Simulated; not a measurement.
# Hf5Ge7, a composed functional: a self-consistent calculation at fixed positions

Program: an electronic-structure code (development build), plane waves with its own PAW datasets. The system is an isolated atom, molecule or cluster in a periodic box.

## Input

Lengths are in Å, energies in eV and positions fractional. Keys for the starting density, mixing and convergence are left out.

```yaml
crystal:
  lattice:
    - [17.442972, 0.0, 0.0]
    - [0.0, 17.442972, 0.0]
    - [0.0, 0.0, 17.442972]
  atoms:
    - { symbol: Hf, position: [0.5, 0.5, 0.5] }
    - { symbol: Ge, position: [0.389773703, 0.459254462, 0.609197819] }
    - { symbol: Ge, position: [0.610226297, 0.459254462, 0.390802181] }
    - { symbol: Ge, position: [0.389773703, 0.459254462, 0.390802181] }
    - { symbol: Hf, position: [0.5, 0.5, 0.281604363] }
    - { symbol: Hf, position: [0.5, 0.5, 0.718395637] }
    - { symbol: Ge, position: [0.5, 0.624837392, 0.390802181] }
    - { symbol: Ge, position: [0.610226297, 0.459254462, 0.609197819] }
    - { symbol: Hf, position: [0.279547406, 0.5, 0.5] }
    - { symbol: Ge, position: [0.610226297, 0.624837392, 0.5] }
    - { symbol: Hf, position: [0.720452594, 0.5, 0.5] }
    - { symbol: Ge, position: [0.389773703, 0.624837392, 0.5] }
kpoints:
  mp_grid: { grid: [1, 1, 1], shift: [0.0, 0.0, 0.0] }
magnetization:
  spin_polarized: false
scf:
  occupations: { method: fermi_dirac }
  lower_state_search: "off"
hamiltonian:
  pseudopotentials: { kind: paw }
  xc: { exchange: slater, correlation: pbe }
basis:
  ecutwfc: 420
```

## Result

- Free energy: -106196.6174 eV per cell, -8849.7181 eV per atom (its zero depends on the PAW datasets)
- Energy extrapolated to zero smearing: -106196.3309 eV per cell
- Valence electrons: 228
- k-points at the start of the run: 1
- Spin: not polarised

Electrons near each atom are the smooth valence density's integral over a sphere (radii in Å: Hf 1.40, Ge 1.40). The spheres may overlap, only waves up to 11 Å⁻¹ are summed, and the values aren't ionic charges.

| Atom | Electrons |
|---|---|
| Hf 1 | 23.85 |
| Ge 2 | 12.76 |
| Ge 3 | 12.75 |
| Ge 4 | 12.75 |
| Hf 5 | 23.70 |
| Hf 6 | 23.63 |
| Ge 7 | 12.69 |
| Ge 8 | 12.76 |
| Hf 9 | 23.69 |
| Ge 10 | 12.59 |
| Hf 11 | 23.69 |
| Ge 12 | 12.59 |

Long-wave Fourier components of the smooth valence density, as its integral over the cell times exp(-iG·r), in electrons:

| h k l | d, Å | Re | Im |
|---|---|---|---|
| 0 0 1 | 17.443 | -168 | -8.77 |
| 0 1 0 | 17.443 | -211 | 15.3 |
| 1 0 0 | 17.443 | -164 | 0.00 |
| 0 1 1 | 12.334 | 159 | -9.95 |
| 0 1 -1 | 12.334 | 147 | -22.2 |
| 1 0 1 | 12.334 | 109 | 8.61 |
| 1 0 -1 | 12.334 | 109 | -8.61 |
| 1 1 0 | 12.334 | 150 | -13.8 |
| 1 -1 0 | 12.334 | 150 | 13.8 |
| 1 1 1 | 10.071 | -103 | 7.86 |
| 1 1 -1 | 10.071 | -91.2 | 19.9 |
| 1 -1 1 | 10.071 | -91.2 | -19.9 |
| 1 -1 -1 | 10.071 | -103 | -7.86 |
| 0 0 2 | 8.722 | 67.8 | 13.1 |

This state isn't known to be the ground state.
